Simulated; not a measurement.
# Te6Pb6, r2SCAN with spin-orbit coupling: a self-consistent calculation at fixed positions

Program: an electronic-structure code (development build), plane waves with its own PAW datasets. The cell is a known structure type with other elements put in, then strained and with its atoms displaced. It was generated, and needn't be a real material.

## Input

Lengths are in Å, energies in eV and positions fractional. Keys for the starting density, mixing and convergence are left out.

```yaml
crystal:
  lattice:
    - [2.211698, 3.782745, -0.02138]
    - [-2.230817, 3.793784, 0.026541]
    - [-0.260624, 0.016206, 23.972817]
  atoms:
    - { symbol: Te, position: [0.325135, 0.346747, 0.050172] }
    - { symbol: Te, position: [0.657775, 0.667341, 0.944787] }
    - { symbol: Te, position: [0.666723, 0.665377, 0.213551] }
    - { symbol: Te, position: [0.353314, 0.320284, 0.789162] }
    - { symbol: Te, position: [0.023342, 0.999428, 0.362667] }
    - { symbol: Te, position: [0.993452, 0.023317, 0.634962] }
    - { symbol: Pb, position: [0.999971, 0.009363, 0.125094] }
    - { symbol: Pb, position: [0.994923, 0.019866, 0.875765] }
    - { symbol: Pb, position: [0.329952, 0.328557, 0.293337] }
    - { symbol: Pb, position: [0.674427, 0.693389, 0.709161] }
    - { symbol: Pb, position: [0.664425, 0.669146, 0.461959] }
    - { symbol: Pb, position: [0.328845, 0.3498, 0.543642] }
kpoints:
  mp_grid: { grid: [5, 5, 1], shift: [0.0, 0.0, 0.0] }
magnetization:
  noncollinear: true
  spin_orbit: true
scf:
  occupations: { method: gaussian, width: 0.1041 }
hamiltonian:
  pseudopotentials: { kind: paw_fr }
  xc: r2scan
basis:
  ecutwfc: 500
```

## Result

- Free energy: -113227.6809 eV per cell, -9435.6401 eV per atom (its zero depends on the PAW datasets)
- Energy extrapolated to zero smearing: -113227.6658 eV per cell
- Valence electrons: 180
- k-points at the start of the run: 13
- Spin: spinor wavefunctions, with every site's spin moment under 0.01 μB

Electrons near each atom are the smooth valence density's integral over a sphere (radii in Å: Te 1.40, Pb 1.40). The spheres may overlap, only waves up to 11 Å⁻¹ are summed, and the values aren't ionic charges.

| Atom | Electrons |
|---|---|
| Te 1 | 14.01 |
| Te 2 | 14.04 |
| Te 3 | 14.09 |
| Te 4 | 14.10 |
| Te 5 | 14.09 |
| Te 6 | 14.08 |
| Pb 7 | 11.93 |
| Pb 8 | 11.98 |
| Pb 9 | 11.99 |
| Pb 10 | 11.97 |
| Pb 11 | 11.96 |
| Pb 12 | 11.97 |

Long-wave Fourier components of the smooth valence density, as its integral over the cell times exp(-iG·r), in electrons:

| h k l | d, Å | Re | Im |
|---|---|---|---|
| 0 0 1 | 23.969 | 2.27 | 0.73 |
| 0 0 2 | 11.984 | -7.09 | 0.71 |
| 0 0 3 | 7.989 | 3.62 | 2.45 |
| 0 0 4 | 5.992 | -3.52 | -1.87 |
| 0 0 5 | 4.794 | -9.42 | 0.72 |
| 0 0 6 | 3.995 | -2.66 | -0.40 |
| 0 1 0 | 3.840 | 0.75 | -2.12 |
| 1 0 0 | 3.824 | -0.65 | -0.78 |
| 0 1 1 | 3.803 | -1.34 | 0.76 |
| 1 1 0 | 3.788 | -0.26 | -2.80 |
| 1 0 -1 | 3.786 | -2.67 | 2.09 |
| 0 1 -1 | 3.780 | -6.56 | -2.04 |
| 1 0 1 | 3.765 | -5.64 | -1.00 |
| 1 1 1 | 3.743 | -5.73 | -0.54 |

This state isn't known to be the ground state.
